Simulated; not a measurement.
# OH2, PBEsol: a self-consistent calculation at fixed positions

Program: an electronic-structure code (development build), plane waves with its own PAW datasets. The system is an isolated atom, molecule or cluster in a periodic box.

## Input

Lengths are in Å, energies in eV and positions fractional. Keys for the starting density, mixing and convergence are left out.

```yaml
crystal:
  lattice:
    - [9.228115, 0.0, 0.0]
    - [0.0, 8.787323, 0.0]
    - [0.0, 0.0, 8.453737]
  atoms:
    - { symbol: O, position: [0.525238934, 0.45154643, 0.505559157] }
    - { symbol: H, position: [0.429977764, 0.470392011, 0.530635459] }
    - { symbol: H, position: [0.570022236, 0.54845357, 0.469364541] }
kpoints:
  mp_grid: { grid: [1, 1, 1], shift: [0.0, 0.0, 0.0] }
magnetization:
  spin_polarized: false
scf:
  occupations: { method: fermi_dirac }
  lower_state_search: "off"
hamiltonian:
  pseudopotentials: { kind: paw }
  xc: pbesol
basis:
  ecutwfc: 420
```

## Result

- Free energy: -592.0454 eV per cell, -197.3485 eV per atom (its zero depends on the PAW datasets)
- Energy extrapolated to zero smearing: -592.0454 eV per cell
- Valence electrons: 8
- k-points at the start of the run: 1
- Spin: not polarised

Electrons near each atom are the smooth valence density's integral over a sphere (radii in Å: O 0.95, H 0.66). The spheres may overlap, only waves up to 11 Å⁻¹ are summed, and the values aren't ionic charges.

| Atom | Electrons |
|---|---|
| O 1 | 5.98 |
| H 2 | 1.18 |
| H 3 | 0.98 |

Long-wave Fourier components of the smooth valence density, as its integral over the cell times exp(-iG·r), in electrons:

| h k l | d, Å | Re | Im |
|---|---|---|---|
| 1 0 0 | 9.228 | -7.49 | 1.01 |
| 0 1 0 | 8.787 | -7.30 | -1.83 |
| 0 0 1 | 8.454 | -7.55 | 0.22 |
| 1 1 0 | 6.364 | 7.03 | 0.82 |
| 1 -1 0 | 6.364 | 6.66 | -2.65 |
| 1 0 1 | 6.234 | 7.11 | -1.16 |
| 1 0 -1 | 6.234 | 7.05 | -0.75 |
| 0 1 1 | 6.092 | 7.00 | 1.53 |
| 0 1 -1 | 6.092 | 6.81 | 1.94 |
| 1 1 1 | 5.084 | -6.77 | -0.57 |
| 1 1 -1 | 5.084 | -6.53 | -0.99 |
| 1 -1 1 | 5.084 | -6.24 | 2.68 |
| 1 -1 -1 | 5.084 | -6.36 | 2.33 |
| 2 0 0 | 4.614 | 6.16 | -1.76 |

This state isn't known to be the ground state.
